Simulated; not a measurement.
# In12Co4, PBE: a self-consistent calculation at fixed positions

Program: an electronic-structure code (development build), plane waves with its own PAW datasets. The cell is strained, with displaced atoms. It was generated, and needn't be a real material.

## Input

Lengths are in Å, energies in eV and positions fractional. Keys for the starting density, mixing and convergence are left out.

```yaml
crystal:
  lattice:
    - [6.763292, -0.018089, -0.016404]
    - [-0.018089, 6.908116, -0.035574]
    - [-0.017041, -0.036955, 7.124414]
  atoms:
    - { symbol: In, position: [0.161214, 0.344098, 0.974837] }
    - { symbol: In, position: [0.302581, 0.816629, 0.989078] }
    - { symbol: In, position: [0.843671, 0.638248, 0.002564] }
    - { symbol: In, position: [0.675958, 0.178098, 0.988724] }
    - { symbol: In, position: [0.334509, 0.845769, 0.49278] }
    - { symbol: In, position: [0.156977, 0.342721, 0.513332] }
    - { symbol: In, position: [0.685645, 0.132003, 0.498939] }
    - { symbol: In, position: [0.868475, 0.622228, 0.48545] }
    - { symbol: In, position: [0.000485, 0.014473, 0.23757] }
    - { symbol: In, position: [0.008082, 0.002948, 0.767804] }
    - { symbol: In, position: [0.520261, 0.491713, 0.733321] }
    - { symbol: In, position: [0.502654, 0.503973, 0.266357] }
    - { symbol: Co, position: [0.37453, 0.166694, 0.244142] }
    - { symbol: Co, position: [0.133256, 0.679668, 0.768415] }
    - { symbol: Co, position: [0.642648, 0.879068, 0.2551] }
    - { symbol: Co, position: [0.853227, 0.34491, 0.740442] }
kpoints:
  mp_grid: { grid: [3, 3, 3], shift: [0.0, 0.0, 0.0] }
magnetization:
  spin_polarized: false
scf:
  occupations: { method: fermi_dirac }
  lower_state_search: "off"
hamiltonian:
  pseudopotentials: { kind: paw }
  xc: pbe
basis:
  ecutwfc: 420
```

## Result

- Free energy: -87676.7139 eV per cell, -5479.7946 eV per atom (its zero depends on the PAW datasets)
- Energy extrapolated to zero smearing: -87676.6034 eV per cell
- Valence electrons: 224
- k-points at the start of the run: 14
- Spin: not polarised

Electrons near each atom are the smooth valence density's integral over a sphere (radii in Å: In 1.40, Co 1.39). The spheres may overlap, only waves up to 11 Å⁻¹ are summed, and the values aren't ionic charges.

| Atom | Electrons |
|---|---|
| In 1 | 11.53 |
| In 2 | 11.72 |
| In 3 | 11.52 |
| In 4 | 11.55 |
| In 5 | 11.48 |
| In 6 | 11.55 |
| In 7 | 11.60 |
| In 8 | 11.52 |
| In 9 | 11.56 |
| In 10 | 11.67 |
| In 11 | 11.54 |
| In 12 | 11.54 |
| Co 13 | 16.63 |
| Co 14 | 17.11 |
| Co 15 | 16.64 |
| Co 16 | 17.00 |

Long-wave Fourier components of the smooth valence density, as its integral over the cell times exp(-iG·r), in electrons:

| h k l | d, Å | Re | Im |
|---|---|---|---|
| 0 0 1 | 7.124 | 0.66 | 2.39 |
| 0 1 0 | 6.908 | -0.73 | -4.41 |
| 1 0 0 | 6.763 | 6.52 | 1.77 |
| 0 1 -1 | 4.985 | 0.91 | 35.4 |
| 0 1 1 | 4.934 | -0.20 | -32.1 |
| 1 0 -1 | 4.917 | 2.24 | -42.9 |
| 1 0 1 | 4.893 | 6.58 | 36.4 |
| 1 -1 0 | 4.846 | -12.5 | -3.97 |
| 1 1 0 | 4.820 | 3.38 | 2.50 |
| 1 -1 1 | 4.014 | 4.90 | -37.5 |
| 1 1 -1 | 4.012 | -0.70 | -34.4 |
| 1 -1 -1 | 4.000 | -2.46 | 28.5 |
| 1 1 1 | 3.972 | 10.5 | 40.6 |
| 0 0 2 | 3.562 | -19.9 | 7.81 |

This state isn't known to be the ground state.
